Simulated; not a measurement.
# LaAg2, r2SCAN: a self-consistent calculation at fixed positions

Program: an electronic-structure code (development build), plane waves with its own PAW datasets. The cell is a known structure type with other elements put in, at an estimated volume. It was generated, and needn't be a real material.

## Input

Lengths are in Å, energies in eV and positions fractional. Keys for the starting density, mixing and convergence are left out.

```yaml
crystal:
  lattice:
    - [0.0, 3.176424, 3.176424]
    - [3.176424, 0.0, 3.176424]
    - [3.176424, 3.176424, 0.0]
  atoms:
    - { symbol: La, position: [0.0, 0.0, 0.0] }
    - { symbol: Ag, position: [0.25, 0.25, 0.25] }
    - { symbol: Ag, position: [0.75, 0.75, 0.75] }
kpoints:
  mp_grid: { grid: [5, 5, 5], shift: [0.0, 0.0, 0.0] }
magnetization:
  spin_polarized: false
scf:
  occupations: { method: fermi_dirac }
  lower_state_search: "off"
hamiltonian:
  pseudopotentials: { kind: paw }
  xc: r2scan
basis:
  ecutwfc: 500
```

## Result

- Free energy: -21469.9278 eV per cell, -7156.6426 eV per atom (its zero depends on the PAW datasets)
- Energy extrapolated to zero smearing: -21469.8932 eV per cell
- Valence electrons: 49
- k-points at the start of the run: 10
- Spin: not polarised

Electrons near each atom are the smooth valence density's integral over a sphere (radii in Å: La 1.40, Ag 1.40). The spheres may overlap, only waves up to 11 Å⁻¹ are summed, and the values aren't ionic charges.

| Atom | Electrons |
|---|---|
| La 1 | 8.59 |
| Ag 2 | 18.39 |
| Ag 3 | 18.39 |

Long-wave Fourier components of the smooth valence density, as its integral over the cell times exp(-iG·r), in electrons:

| h k l | d, Å | Re | Im |
|---|---|---|---|
| 0 0 1 | 3.668 | 5.34 | 0.00 |
| 0 1 0 | 3.668 | 5.34 | 0.00 |
| 1 0 0 | 3.668 | 5.34 | 0.00 |
| 1 1 1 | 3.668 | 5.34 | 0.00 |
| 0 1 1 | 3.176 | -21.9 | 0.00 |
| 1 0 1 | 3.176 | -21.9 | 0.00 |
| 1 1 0 | 3.176 | -21.9 | 0.00 |
| 0 1 -1 | 2.246 | 21.4 | 0.00 |
| 1 0 -1 | 2.246 | 21.4 | 0.00 |
| 1 1 2 | 2.246 | 21.4 | 0.00 |
| 1 2 1 | 2.246 | 21.4 | 0.00 |
| 1 -1 0 | 2.246 | 21.4 | 0.00 |
| 2 1 1 | 2.246 | 21.4 | 0.00 |
| 0 1 2 | 1.915 | 1.09 | 0.00 |

This state isn't known to be the ground state.
